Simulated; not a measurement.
# S2In6Cs2, a composed functional: a self-consistent calculation at fixed positions

Program: an electronic-structure code (development build), plane waves with its own PAW datasets. The cell is a known structure type with other elements put in, then strained and with its atoms displaced. It was generated, and needn't be a real material.

## Input

Lengths are in Å, energies in eV and positions fractional. Keys for the starting density, mixing and convergence are left out.

```yaml
crystal:
  lattice:
    - [3.265584, 5.895809, -0.031262]
    - [-3.172932, 5.842316, 0.03848]
    - [-0.05994, 0.003582, 5.569457]
  atoms:
    - { symbol: S, position: [0.014552, 0.994361, 0.007588] }
    - { symbol: S, position: [0.023003, 0.008991, 0.502225] }
    - { symbol: In, position: [0.196282, 0.631998, 0.285056] }
    - { symbol: In, position: [0.37822, 0.792655, 0.746385] }
    - { symbol: In, position: [0.203201, 0.179732, 0.243655] }
    - { symbol: In, position: [0.820103, 0.377388, 0.737439] }
    - { symbol: In, position: [0.612615, 0.180652, 0.235276] }
    - { symbol: In, position: [0.815947, 0.81722, 0.749116] }
    - { symbol: Cs, position: [0.66776, 0.651436, 0.271299] }
    - { symbol: Cs, position: [0.303406, 0.346207, 0.76457] }
kpoints:
  mp_grid: { grid: [3, 3, 3], shift: [0.0, 0.5, 0.0] }
magnetization:
  spin_polarized: false
scf:
  occupations: { method: gaussian, width: 0.0411 }
  lower_state_search: "off"
hamiltonian:
  pseudopotentials: { kind: paw }
  xc: { exchange: r2scan, correlation: pbe }
basis:
  ecutwfc: 500
```

## Result

- Free energy: -46844.0159 eV per cell, -4684.4016 eV per atom (its zero depends on the PAW datasets)
- Energy extrapolated to zero smearing: -46844.0151 eV per cell
- Valence electrons: 108
- k-points at the start of the run: 14
- Spin: not polarised

Electrons near each atom are the smooth valence density's integral over a sphere (radii in Å: S 1.32, In 1.40, Cs 1.40). The spheres may overlap, only waves up to 11 Å⁻¹ are summed, and the values aren't ionic charges.

| Atom | Electrons |
|---|---|
| S 1 | 5.66 |
| S 2 | 5.76 |
| In 3 | 11.69 |
| In 4 | 11.71 |
| In 5 | 11.68 |
| In 6 | 11.69 |
| In 7 | 11.60 |
| In 8 | 11.57 |
| Cs 9 | 6.89 |
| Cs 10 | 6.90 |

Long-wave Fourier components of the smooth valence density, as its integral over the cell times exp(-iG·r), in electrons:

| h k l | d, Å | Re | Im |
|---|---|---|---|
| 1 1 0 | 5.869 | 4.31 | -0.86 |
| 1 0 0 | 5.683 | 3.78 | -2.94 |
| 0 1 0 | 5.606 | 3.54 | 1.02 |
| 0 0 1 | 5.569 | -2.38 | 0.15 |
| 1 1 1 | 4.043 | 11.7 | 1.47 |
| 1 1 -1 | 4.036 | -14.2 | 0.67 |
| 1 0 -1 | 4.014 | 12.4 | -2.13 |
| 0 1 1 | 3.990 | -11.1 | -5.08 |
| 1 0 1 | 3.941 | -14.8 | 3.72 |
| 0 1 -1 | 3.913 | 16.0 | -0.67 |
| 2 1 0 | 3.368 | -0.15 | -2.84 |
| 1 2 0 | 3.319 | -1.39 | 5.39 |
| 1 -1 0 | 3.218 | -0.51 | -0.11 |
| 2 2 0 | 2.934 | -17.8 | -2.62 |

This state isn't known to be the ground state.
